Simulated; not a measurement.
# TbO4BrBi2, r2SCAN: a self-consistent calculation at fixed positions

Program: an electronic-structure code (development build), plane waves with its own PAW datasets. The cell is a slab in vacuum. It was generated, and needn't be a real material.

## Input

Lengths are in Å, energies in eV and positions fractional. Keys for the starting density, mixing and convergence are left out.

```yaml
crystal:
  lattice:
    - [3.786432, 0.0, 0.0]
    - [0.025065, -8.98629, 0.0]
    - [0.0, 0.0, 11.006862]
  atoms:
    - { symbol: Tb, position: [0.005395, 0.991482, 0.252824] }
    - { symbol: O, position: [0.497912, 0.830475, 0.255743] }
    - { symbol: O, position: [0.012634, 0.842814, 0.084321] }
    - { symbol: O, position: [0.487674, 0.146231, 0.250596] }
    - { symbol: O, position: [0.978755, 0.155077, 0.081326] }
    - { symbol: Br, position: [0.985968, 0.495374, 0.248057] }
    - { symbol: Bi, position: [0.482485, 0.716912, 0.082375] }
    - { symbol: Bi, position: [0.501416, 0.266739, 0.083047] }
kpoints:
  mp_grid: { grid: [5, 2, 1], shift: [0.5, 0.0, 0.0] }
magnetization:
  spin_polarized: true
scf:
  occupations: { method: fermi_dirac, width: 0.0363 }
hamiltonian:
  pseudopotentials: { kind: paw }
  xc: r2scan
basis:
  ecutwfc: 500
```

## Result

- Free energy: -39849.0470 eV per cell, -4981.1309 eV per atom (its zero depends on the PAW datasets)
- Energy extrapolated to zero smearing: -39849.0470 eV per cell
- Valence electrons: 80
- k-points at the start of the run: 6
- Spin: collinear
- Total spin moment of the cell: about 6.0 μB

Electrons near each atom are the smooth valence density's integral over a sphere (radii in Å: Tb 1.40, O 0.95, Br 1.40, Bi 1.40). The spheres may overlap, only waves up to 11 Å⁻¹ are summed, and the values aren't ionic charges. The spin moments are the program's own, from other spheres that don't overlap.

| Atom | Electrons | Spin moment, μB |
|---|---|---|
| Tb 1 | 16.70 | 5.88 |
| O 2 | 5.65 | 0.01 |
| O 3 | 5.69 | -0.01 |
| O 4 | 5.68 | 0.01 |
| O 5 | 5.72 | 0.00 |
| Br 6 | 6.02 | 0.00 |
| Bi 7 | 12.72 | 0.00 |
| Bi 8 | 12.79 | 0.00 |

Long-wave Fourier components of the smooth valence density, as its integral over the cell times exp(-iG·r), in electrons:

| h k l | d, Å | Re | Im |
|---|---|---|---|
| 0 0 1 | 11.007 | 34.2 | -56.5 |
| 0 1 0 | 8.986 | 19.8 | 1.05 |
| 0 1 1 | 6.961 | 3.00 | -18.5 |
| 0 1 -1 | 6.961 | 0.72 | 17.8 |
| 0 0 2 | 5.503 | -14.9 | -29.3 |
| 0 1 2 | 4.693 | -15.0 | -2.70 |
| 0 1 -2 | 4.693 | -14.2 | 0.24 |
| 0 2 0 | 4.493 | -9.56 | -0.94 |
| 0 2 1 | 4.160 | -19.9 | -4.46 |
| 0 2 -1 | 4.160 | -20.4 | 0.55 |
| 1 0 0 | 3.786 | -1.78 | -1.25 |
| 0 0 3 | 3.669 | 1.74 | -1.53 |
| 1 0 1 | 3.580 | -7.87 | -3.03 |
| 1 0 -1 | 3.580 | -6.09 | 1.94 |

This state isn't known to be the ground state. An open f shell has many self-consistent states, and a run often ends in a higher one.
